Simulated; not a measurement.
# Sc2V2, r2SCAN: a self-consistent calculation at fixed positions

Program: an electronic-structure code (development build), plane waves with its own PAW datasets. The cell is a known structure type with other elements put in, at an estimated volume. It was generated, and needn't be a real material.

## Input

Lengths are in Å, energies in eV and positions fractional. Keys for the starting density, mixing and convergence are left out.

```yaml
crystal:
  lattice:
    - [3.85041912, 0.0, 0.0]
    - [1.92521006, -4.88482425, 0.0]
    - [0.0, 0.0, -3.72883724]
  atoms:
    - { symbol: Sc, position: [0.138, 0.724, 0.75] }
    - { symbol: Sc, position: [0.862, 0.276, 0.25] }
    - { symbol: V, position: [0.417, 0.166, 0.75] }
    - { symbol: V, position: [0.583, 0.834, 0.25] }
kpoints:
  mp_grid: { grid: [5, 4, 5], shift: [0.0, 0.0, 0.0] }
magnetization:
  spin_polarized: false
scf:
  occupations: { method: tetrahedron }
  lower_state_search: "off"
hamiltonian:
  pseudopotentials: { kind: paw }
  xc: r2scan
basis:
  ecutwfc: 500
```

## Result

- Free energy: -10113.1666 eV per cell, -2528.2917 eV per atom (its zero depends on the PAW datasets)
- Valence electrons: 48
- k-points at the start of the run: 33
- Spin: not polarised

Electrons near each atom are the smooth valence density's integral over a sphere (radii in Å: Sc 1.40, V 1.40). The spheres may overlap, only waves up to 11 Å⁻¹ are summed, and the values aren't ionic charges.

| Atom | Electrons |
|---|---|
| Sc 1 | 9.75 |
| Sc 2 | 9.75 |
| V 3 | 12.39 |
| V 4 | 12.39 |

Long-wave Fourier components of the smooth valence density, as its integral over the cell times exp(-iG·r), in electrons:

| h k l | d, Å | Re | Im |
|---|---|---|---|
| 0 1 0 | 4.885 | 8.25 | 0.00 |
| 1 0 0 | 3.582 | -6.86 | 0.00 |
| 1 1 0 | 3.582 | -6.86 | 0.00 |
| 0 1 1 | 2.964 | 1.85 | 0.00 |
| 0 1 -1 | 2.964 | -1.85 | 0.00 |
| 1 0 1 | 2.583 | 15.6 | 0.00 |
| 1 0 -1 | 2.583 | -15.6 | 0.00 |
| 1 1 1 | 2.583 | -15.6 | 0.00 |
| 1 1 -1 | 2.583 | 15.6 | 0.00 |
| 1 2 0 | 2.486 | -9.28 | 0.00 |
| 1 -1 0 | 2.486 | -9.28 | 0.00 |
| 0 2 0 | 2.442 | -16.4 | 0.00 |
| 1 2 1 | 2.069 | -16.2 | 0.00 |
| 1 2 -1 | 2.069 | 16.2 | 0.00 |

This state isn't known to be the ground state.
